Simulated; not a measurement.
# Cu2Cd4S8K2, PBE: a self-consistent calculation at fixed positions

Program: an electronic-structure code (development build), plane waves with its own PAW datasets. The cell is a known structure type with other elements put in, then strained and with its atoms displaced. It was generated, and needn't be a real material.

## Input

Lengths are in Å, energies in eV and positions fractional. Keys for the starting density, mixing and convergence are left out.

```yaml
crystal:
  lattice:
    - [3.977689, -0.003104, 0.004458]
    - [1.99415, -6.740571, -0.006382]
    - [-0.015784, -0.017833, -14.165658]
  atoms:
    - { symbol: Cu, position: [0.183997, 0.730289, 0.511835] }
    - { symbol: Cu, position: [0.872569, 0.317847, 0.017915] }
    - { symbol: Cd, position: [0.300789, 0.264692, 0.820882] }
    - { symbol: Cd, position: [0.648163, 0.754353, 0.319729] }
    - { symbol: S, position: [0.268163, 0.502542, 0.363765] }
    - { symbol: S, position: [0.72904, 0.498766, 0.867067] }
    - { symbol: S, position: [0.331223, 0.444096, 0.644802] }
    - { symbol: S, position: [0.783135, 0.531521, 0.113888] }
    - { symbol: Cd, position: [0.71614, 0.68834, 0.703122] }
    - { symbol: Cd, position: [0.35917, 0.324101, 0.224744] }
    - { symbol: S, position: [0.991501, 0.939451, 0.783926] }
    - { symbol: S, position: [0.981766, 0.019227, 0.261138] }
    - { symbol: K, position: [0.114107, 0.761146, 0.992535] }
    - { symbol: K, position: [0.932564, 0.198273, 0.490968] }
    - { symbol: S, position: [0.374776, 0.14861, 0.98054] }
    - { symbol: S, position: [0.508169, 0.854959, 0.474317] }
kpoints:
  mp_grid: { grid: [5, 3, 2], shift: [0.5, 0.0, 0.0] }
magnetization:
  spin_polarized: false
scf:
  occupations: { method: fermi_dirac }
  lower_state_search: "off"
hamiltonian:
  pseudopotentials: { kind: paw }
  xc: pbe
basis:
  ecutwfc: 420
```

## Result

- Free energy: -56563.2736 eV per cell, -3535.2046 eV per atom (its zero depends on the PAW datasets)
- Energy extrapolated to zero smearing: -56563.0239 eV per cell
- Valence electrons: 184
- k-points at the start of the run: 16
- Spin: not polarised

Electrons near each atom are the smooth valence density's integral over a sphere (radii in Å: Cu 1.40, Cd 1.40, S 1.32, K 1.40). The spheres may overlap, only waves up to 11 Å⁻¹ are summed, and the values aren't ionic charges.

| Atom | Electrons |
|---|---|
| Cu 1 | 18.93 |
| Cu 2 | 19.05 |
| Cd 3 | 18.73 |
| Cd 4 | 18.74 |
| S 5 | 5.37 |
| S 6 | 5.28 |
| S 7 | 5.17 |
| S 8 | 5.47 |
| Cd 9 | 18.58 |
| Cd 10 | 18.66 |
| S 11 | 5.09 |
| S 12 | 5.12 |
| K 13 | 7.87 |
| K 14 | 7.85 |
| S 15 | 5.42 |
| S 16 | 5.95 |

Long-wave Fourier components of the smooth valence density, as its integral over the cell times exp(-iG·r), in electrons:

| h k l | d, Å | Re | Im |
|---|---|---|---|
| 0 0 1 | 14.166 | -0.76 | -1.10 |
| 0 0 2 | 7.083 | -6.99 | 13.4 |
| 0 1 0 | 6.739 | -26.8 | 3.05 |
| 0 1 1 | 6.091 | -9.89 | -47.8 |
| 0 1 -1 | 6.080 | -5.04 | -45.9 |
| 0 1 2 | 4.888 | 7.06 | 13.0 |
| 0 1 -2 | 4.876 | 3.70 | -8.11 |
| 0 0 3 | 4.722 | 4.95 | 1.13 |
| 0 1 3 | 3.872 | 0.86 | 23.5 |
| 0 1 -3 | 3.862 | -16.8 | 20.5 |
| 1 1 0 | 3.817 | -16.4 | -4.58 |
| 1 0 0 | 3.813 | -0.18 | -5.22 |
| 1 1 -1 | 3.687 | -12.0 | -2.84 |
| 1 0 -1 | 3.685 | 7.05 | 0.51 |

This state isn't known to be the ground state.
